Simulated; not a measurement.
# KBaIn4Tl2, PBE0: a self-consistent calculation at fixed positions

Program: an electronic-structure code (development build), plane waves with its own PAW datasets. The cell is a crystal's, with a point defect. It was generated, and needn't be a real material.

## Input

Lengths are in Å, energies in eV and positions fractional. Keys for the starting density, mixing and convergence are left out.

```yaml
crystal:
  lattice:
    - [4.697441, -0.06555, 0.03778]
    - [2.433841, -6.256262, 0.093765]
    - [-0.06869, 0.104837, -8.431645]
  atoms:
    - { symbol: K, position: [0.020032, 0.885554, 0.750502] }
    - { symbol: Ba, position: [0.908769, 0.107183, 0.24544] }
    - { symbol: In, position: [0.327261, 0.358088, 0.9502] }
    - { symbol: In, position: [0.660531, 0.665065, 0.432838] }
    - { symbol: In, position: [0.692072, 0.660589, 0.067139] }
    - { symbol: In, position: [0.307292, 0.354825, 0.587015] }
    - { symbol: Tl, position: [0.797361, 0.439759, 0.761296] }
    - { symbol: Tl, position: [0.17165, 0.568308, 0.244919] }
kpoints:
  mp_grid: { grid: [3, 2, 1], shift: [0, 0, 0] }
magnetization:
  spin_polarized: false
scf:
  occupations: { method: cold, width: 0.0529 }
hamiltonian:
  pseudopotentials: { kind: paw }
  xc: pbe0
basis:
  ecutwfc: 420
```

## Result

The hybrid ran on the mesh above. Its free energy and density were then corrected to a 4×3×2 mesh, by adding the change that a PBE run showed between the two meshes.

- Free energy: -52785.0622 eV per cell, -6598.1328 eV per atom (its zero depends on the PAW datasets)
- Valence electrons: 97
- k-points at the start of the run: 4
- Spin: not polarised

Electrons near each atom are the smooth valence density's integral over a sphere (radii in Å: K 1.40, Ba 1.40, In 1.40, Tl 1.40). The spheres may overlap, only waves up to 11 Å⁻¹ are summed, and the values aren't ionic charges.

| Atom | Electrons |
|---|---|
| K 1 | 7.85 |
| Ba 2 | 7.35 |
| In 3 | 11.52 |
| In 4 | 11.46 |
| In 5 | 11.56 |
| In 6 | 11.48 |
| Tl 7 | 11.50 |
| Tl 8 | 11.58 |

Long-wave Fourier components of the smooth valence density, as its integral over the cell times exp(-iG·r), in electrons:

| h k l | d, Å | Re | Im |
|---|---|---|---|
| 0 0 1 | 8.429 | 2.66 | -0.23 |
| 0 1 0 | 6.220 | -34.3 | 2.43 |
| 0 1 -1 | 5.064 | -15.3 | -0.20 |
| 0 1 1 | 4.948 | 11.6 | -1.82 |
| 1 1 0 | 4.433 | -8.31 | 3.91 |
| 1 0 0 | 4.354 | 1.49 | 2.54 |
| 0 0 2 | 4.215 | -5.32 | -2.47 |
| 1 1 -1 | 3.962 | -1.00 | 0.06 |
| 1 1 1 | 3.886 | 0.22 | 3.49 |
| 1 0 -1 | 3.878 | -0.38 | 0.12 |
| 1 0 1 | 3.859 | 1.60 | 1.49 |
| 0 1 -2 | 3.529 | -3.78 | -1.15 |
| 0 1 2 | 3.451 | -7.12 | 0.58 |
| 1 2 0 | 3.151 | 29.2 | -0.94 |

This state isn't known to be the ground state.
